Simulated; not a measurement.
# Mg3Au3Gd3, PBE: a self-consistent calculation at fixed positions

Program: an electronic-structure code (development build), plane waves with its own PAW datasets. The cell is strained, with displaced atoms. It was generated, and needn't be a real material.

## Input

Lengths are in Å, energies in eV and positions fractional. Keys for the starting density, mixing and convergence are left out.

```yaml
crystal:
  lattice:
    - [3.811087, 6.422502, 0.083403]
    - [-3.902528, 6.475296, 0.040561]
    - [0.023379, 0.039056, 4.002329]
  atoms:
    - { symbol: Mg, position: [0.723116, 0.259485, 0.551934] }
    - { symbol: Mg, position: [0.241971, 0.002264, 0.435943] }
    - { symbol: Mg, position: [0.016384, 0.738782, 0.498232] }
    - { symbol: Au, position: [0.983783, 0.04383, 0.98789] }
    - { symbol: Au, position: [0.392355, 0.318778, 0.525353] }
    - { symbol: Au, position: [0.652167, 0.700596, 0.492103] }
    - { symbol: Gd, position: [0.398573, 0.566777, 0.008835] }
    - { symbol: Gd, position: [0.567523, 0.007516, 0.982722] }
    - { symbol: Gd, position: [0.995455, 0.402849, 0.989678] }
kpoints:
  mp_grid: { grid: [3, 3, 5], shift: [0.0, 0.5, 0.5] }
magnetization:
  spin_polarized: false
scf:
  occupations: { method: fermi_dirac, width: 0.0251 }
  lower_state_search: "off"
hamiltonian:
  pseudopotentials: { kind: paw }
  xc: pbe
basis:
  ecutwfc: 420
```

## Result

- Free energy: -73198.0544 eV per cell, -8133.1172 eV per atom (its zero depends on the PAW datasets)
- Energy extrapolated to zero smearing: -73198.0162 eV per cell
- Valence electrons: 141
- k-points at the start of the run: 23
- Spin: not polarised

Electrons near each atom are the smooth valence density's integral over a sphere (radii in Å: Mg 1.40, Au 1.40, Gd 1.40). The spheres may overlap, only waves up to 11 Å⁻¹ are summed, and the values aren't ionic charges.

| Atom | Electrons |
|---|---|
| Mg 1 | 9.42 |
| Mg 2 | 9.12 |
| Mg 3 | 8.97 |
| Au 4 | 17.99 |
| Au 5 | 18.14 |
| Au 6 | 17.92 |
| Gd 7 | 15.96 |
| Gd 8 | 15.96 |
| Gd 9 | 15.89 |

Long-wave Fourier components of the smooth valence density, as its integral over the cell times exp(-iG·r), in electrons:

| h k l | d, Å | Re | Im |
|---|---|---|---|
| 0 1 0 | 6.661 | 0.46 | -7.41 |
| 1 0 0 | 6.578 | -9.48 | 1.53 |
| 1 1 0 | 6.447 | 0.85 | 2.13 |
| 0 0 1 | 4.002 | 1.50 | 3.54 |
| 1 -1 0 | 3.856 | 14.4 | 8.27 |
| 1 2 0 | 3.777 | 12.9 | -8.77 |
| 2 1 0 | 3.732 | 19.5 | -21.9 |
| 1 0 1 | 3.449 | 11.1 | -3.24 |
| 0 1 1 | 3.430 | 13.3 | -8.65 |
| 0 1 -1 | 3.430 | 1.32 | -5.47 |
| 1 1 1 | 3.430 | 2.38 | -4.06 |
| 1 0 -1 | 3.389 | 20.0 | -1.65 |
| 1 1 -1 | 3.371 | 13.1 | -5.63 |
| 0 2 0 | 3.330 | 7.82 | -3.66 |

This state isn't known to be the ground state.
